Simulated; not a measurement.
# O7Be4Te, r2SCAN: a self-consistent calculation at fixed positions

Program: an electronic-structure code (development build), plane waves with its own PAW datasets. The cell matches entry 2106455 of the Crystallography Open Database, at 0.993 times its volume per atom.

## Input

Lengths are in Å, energies in eV and positions fractional. Keys for the starting density, mixing and convergence are left out.

```yaml
crystal:
  lattice:
    - [0.0, 3.779003, 3.779003]
    - [3.779003, 0.0, 3.779003]
    - [3.779003, 3.779003, 0.0]
  atoms:
    - { symbol: O, position: [0.75, 0.75, 0.75] }
    - { symbol: O, position: [0.7468, 0.2532, 0.2532] }
    - { symbol: O, position: [0.7468, 0.2532, 0.7468] }
    - { symbol: O, position: [0.2532, 0.7468, 0.7468] }
    - { symbol: O, position: [0.2532, 0.7468, 0.2532] }
    - { symbol: O, position: [0.7468, 0.7468, 0.2532] }
    - { symbol: O, position: [0.2532, 0.2532, 0.7468] }
    - { symbol: Be, position: [0.627, 0.627, 0.627] }
    - { symbol: Be, position: [0.119, 0.627, 0.627] }
    - { symbol: Be, position: [0.627, 0.627, 0.119] }
    - { symbol: Be, position: [0.627, 0.119, 0.627] }
    - { symbol: Te, position: [0.0, 0.0, 0.0] }
kpoints:
  mp_grid: { grid: [4, 4, 4], shift: [0.0, 0.0, 0.0] }
magnetization:
  spin_polarized: false
scf:
  occupations: { method: tetrahedron }
  lower_state_search: "off"
hamiltonian:
  pseudopotentials: { kind: paw }
  xc: r2scan
basis:
  ecutwfc: 500
```

## Result

- Free energy: -11358.3431 eV per cell, -946.5286 eV per atom (its zero depends on the PAW datasets)
- Valence electrons: 66
- k-points at the start of the run: 8
- Spin: not polarised

Electrons near each atom are the smooth valence density's integral over a sphere (radii in Å: O 0.95, Be 1.31, Te 1.40). The spheres may overlap, only waves up to 11 Å⁻¹ are summed, and the values aren't ionic charges.

| Atom | Electrons |
|---|---|
| O 1 | 6.02 |
| O 2 | 5.93 |
| O 3 | 5.93 |
| O 4 | 5.93 |
| O 5 | 5.93 |
| O 6 | 5.93 |
| O 7 | 5.93 |
| Be 8 | 4.62 |
| Be 9 | 4.62 |
| Be 10 | 4.62 |
| Be 11 | 4.62 |
| Te 12 | 15.36 |

Long-wave Fourier components of the smooth valence density, as the integral over the cell of the density times exp(-iG·r), in electrons:

| h k l | d, Å | Re | Im |
|---|---|---|---|
| 1 1 1 | 4.364 | 9.66 | -6.70 |
| 0 0 1 | 4.364 | 9.66 | 6.70 |
| 0 1 0 | 4.364 | 9.66 | 6.70 |
| 1 0 0 | 4.364 | 9.66 | 6.70 |
| 0 1 1 | 3.779 | 15.5 | 0.00 |
| 1 0 1 | 3.779 | 15.5 | 0.00 |
| 1 1 0 | 3.779 | 15.5 | 0.00 |
| 1 2 1 | 2.672 | 3.99 | 0.00 |
| 2 1 1 | 2.672 | 3.99 | 0.00 |
| 0 1 -1 | 2.672 | 3.99 | 0.00 |
| 1 0 -1 | 2.672 | 3.99 | 0.00 |
| 1 1 2 | 2.672 | 3.99 | 0.00 |
| 1 -1 0 | 2.672 | 3.99 | 0.00 |
| 0 2 1 | 2.279 | 7.58 | -3.44 |

This state isn't known to be the ground state.
